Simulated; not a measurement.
# GaB2O6, r2SCAN: a self-consistent calculation at fixed positions

Program: an electronic-structure code (development build), plane waves with its own PAW datasets. The cell is a crystal's, with a point defect. It was generated, and needn't be a real material.

## Input

Lengths are in Å, energies in eV and positions fractional. Keys for the starting density, mixing and convergence are left out.

```yaml
crystal:
  lattice:
    - [2.371493, 4.091765, -0.003148]
    - [-2.377611, 4.095297, -0.0088]
    - [0.007889, -2.73616, 4.801052]
  atoms:
    - { symbol: Ga, position: [0.982195, 0.010635, 0.003154] }
    - { symbol: B, position: [0.226413, 0.267105, 0.737509] }
    - { symbol: B, position: [0.73478, 0.778815, 0.27174] }
    - { symbol: O, position: [0.543206, 0.267027, 0.77317] }
    - { symbol: O, position: [0.91866, 0.542122, 0.74497] }
    - { symbol: O, position: [0.261882, 0.933989, 0.750628] }
    - { symbol: O, position: [0.505913, 0.708658, 0.270007] }
    - { symbol: O, position: [0.026886, 0.455212, 0.237207] }
    - { symbol: O, position: [0.781412, 0.042918, 0.241951] }
kpoints:
  mp_grid: { grid: [5, 5, 4], shift: [0.5, 0.0, 0.5] }
magnetization:
  spin_polarized: false
scf:
  occupations: { method: fermi_dirac }
  lower_state_search: "off"
hamiltonian:
  pseudopotentials: { kind: paw }
  xc: r2scan
total_charge: 1
basis:
  ecutwfc: 500
```

## Result

- Free energy: -7512.3883 eV per cell, -834.7098 eV per atom (its zero depends on the PAW datasets)
- Energy extrapolated to zero smearing: -7512.2149 eV per cell
- Valence electrons: 54
- k-points at the start of the run: 50
- Spin: not polarised

Electrons near each atom are the smooth valence density's integral over a sphere (radii in Å: Ga 1.40, B 1.15, O 0.95). The spheres may overlap, only waves up to 11 Å⁻¹ are summed, and the values aren't ionic charges.

| Atom | Electrons |
|---|---|
| Ga 1 | 12.34 |
| B 2 | 4.39 |
| B 3 | 4.98 |
| O 4 | 5.62 |
| O 5 | 5.61 |
| O 6 | 5.48 |
| O 7 | 5.69 |
| O 8 | 5.55 |
| O 9 | 5.66 |

Long-wave Fourier components of the smooth valence density, as its integral over the cell times exp(-iG·r), in electrons:

| h k l | d, Å | Re | Im |
|---|---|---|---|
| 0 0 1 | 4.797 | 10.9 | -0.18 |
| 0 1 0 | 3.949 | 7.95 | -0.22 |
| 1 0 0 | 3.949 | 10.0 | 4.28 |
| 1 1 -1 | 3.940 | 9.65 | 1.93 |
| 0 1 -1 | 3.575 | 3.44 | -2.02 |
| 1 0 -1 | 3.565 | 1.79 | 2.76 |
| 1 1 0 | 3.554 | 4.07 | -1.62 |
| 1 0 1 | 2.707 | 15.1 | -0.19 |
| 1 1 -2 | 2.706 | 12.6 | 1.24 |
| 0 1 1 | 2.703 | 13.5 | -2.00 |
| 0 0 2 | 2.398 | -15.1 | 0.60 |
| 1 -1 0 | 2.374 | 1.76 | 1.23 |
| 1 2 -1 | 2.368 | -0.55 | -0.69 |
| 2 1 -1 | 2.365 | -3.83 | 2.10 |

This state isn't known to be the ground state.
